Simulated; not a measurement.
# O2, a composed functional: a self-consistent calculation at fixed positions

Program: an electronic-structure code (development build), plane waves with its own PAW datasets. The system is an isolated atom, molecule or cluster in a periodic box.

## Input

Lengths are in Å, energies in eV and positions fractional. Keys for the starting density, mixing and convergence are left out.

```yaml
crystal:
  lattice:
    - [10.016351, 0.0, 0.0]
    - [0.0, 12.105184, 0.0]
    - [0.0, 0.0, 10.266034]
  atoms:
    - { symbol: O, position: [0.183255, 0.10524, 0.516737] }
    - { symbol: O, position: [0.083706, 0.026955, 0.550138] }
kpoints:
  mp_grid: { grid: [1, 1, 1], shift: [0.0, 0.0, 0.0] }
magnetization:
  spin_polarized: false
scf:
  occupations: { method: fermi_dirac, width: 0.0106 }
  lower_state_search: "off"
hamiltonian:
  pseudopotentials: { kind: paw }
  xc: { exchange: r2scan, correlation: pbe }
basis:
  ecutwfc: 500
```

## Result

- Free energy: -1128.9930 eV per cell, -564.4965 eV per atom (its zero depends on the PAW datasets)
- Energy extrapolated to zero smearing: -1128.9783 eV per cell
- Valence electrons: 12
- k-points at the start of the run: 1
- Spin: not polarised

Electrons near each atom are the smooth valence density's integral over a sphere (radii in Å: O 0.95). The spheres may overlap, only waves up to 11 Å⁻¹ are summed, and the values aren't ionic charges.

| Atom | Electrons |
|---|---|
| O 1 | 5.41 |
| O 2 | 5.41 |

Long-wave Fourier components of the smooth valence density, as its integral over the cell times exp(-iG·r), in electrons:

| h k l | d, Å | Re | Im |
|---|---|---|---|
| 0 1 0 | 12.105 | 10.4 | -4.59 |
| 0 0 1 | 10.266 | -11.3 | 2.41 |
| 1 0 0 | 10.016 | 7.38 | -8.21 |
| 0 1 1 | 7.830 | -9.10 | 6.58 |
| 0 1 -1 | 7.830 | -10.4 | 2.17 |
| 1 1 0 | 7.717 | 2.99 | -9.14 |
| 1 -1 0 | 7.717 | 10.3 | -4.64 |
| 1 0 1 | 7.169 | -5.48 | 9.52 |
| 1 0 -1 | 7.169 | -8.30 | 6.04 |
| 1 1 1 | 6.169 | -1.05 | 9.81 |
| 1 1 -1 | 6.169 | -4.35 | 7.48 |
| 1 -1 1 | 6.169 | -8.83 | 6.49 |
| 1 -1 -1 | 6.169 | -10.6 | 2.29 |
| 0 2 0 | 6.053 | 6.50 | -7.12 |

This state isn't known to be the ground state.
